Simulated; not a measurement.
# Zr3Au, r2SCAN: a self-consistent calculation at fixed positions

Program: an electronic-structure code (development build), plane waves with its own PAW datasets. The cell is a known structure type with other elements put in, then strained and with its atoms displaced. It was generated, and needn't be a real material.

## Input

Lengths are in Å, energies in eV and positions fractional. Keys for the starting density, mixing and convergence are left out.

```yaml
crystal:
  lattice:
    - [0.019022, 3.136739, 3.329166]
    - [3.467138, -0.10394, 3.452128]
    - [3.526665, 3.319228, -0.163467]
  atoms:
    - { symbol: Zr, position: [0.241148, 0.258052, 0.236848] }
    - { symbol: Zr, position: [0.739422, 0.758504, 0.733197] }
    - { symbol: Zr, position: [0.521579, 0.46814, 0.496293] }
    - { symbol: Au, position: [0.976141, 0.028525, 0.99345] }
kpoints:
  mp_grid: { grid: [5, 5, 5], shift: [0.5, 0.5, 0.5] }
magnetization:
  spin_polarized: false
scf:
  occupations: { method: fermi_dirac }
  lower_state_search: "off"
hamiltonian:
  pseudopotentials: { kind: paw }
  xc: r2scan
basis:
  ecutwfc: 500
```

## Result

- Free energy: -25748.8997 eV per cell, -6437.2249 eV per atom (its zero depends on the PAW datasets)
- Energy extrapolated to zero smearing: -25748.8303 eV per cell
- Valence electrons: 55
- k-points at the start of the run: 63
- Spin: not polarised

Electrons near each atom are the smooth valence density's integral over a sphere (radii in Å: Zr 1.40, Au 1.40). The spheres may overlap, only waves up to 11 Å⁻¹ are summed, and the values aren't ionic charges.

| Atom | Electrons |
|---|---|
| Zr 1 | 10.17 |
| Zr 2 | 10.14 |
| Zr 3 | 10.37 |
| Au 4 | 18.03 |

Long-wave Fourier components of the smooth valence density, as its integral over the cell times exp(-iG·r), in electrons:

| h k l | d, Å | Re | Im |
|---|---|---|---|
| 0 0 1 | 4.095 | 6.28 | 0.39 |
| 0 1 0 | 4.001 | 6.42 | -4.14 |
| 1 1 1 | 3.836 | 6.67 | -0.48 |
| 1 0 0 | 3.804 | 6.25 | 3.11 |
| 0 1 1 | 3.486 | 6.00 | -0.85 |
| 1 1 0 | 3.463 | 6.25 | -0.06 |
| 1 0 1 | 3.271 | 6.04 | -0.36 |
| 0 1 -1 | 2.485 | 23.0 | -2.60 |
| 1 0 -1 | 2.469 | 23.0 | 0.00 |
| 1 2 1 | 2.445 | 22.5 | 0.17 |
| 1 1 2 | 2.413 | 22.2 | 2.69 |
| 1 -1 0 | 2.359 | 20.8 | 2.43 |
| 2 1 1 | 2.283 | 20.3 | 2.49 |
| 1 1 -1 | 2.141 | 4.20 | -0.71 |

This state isn't known to be the ground state.
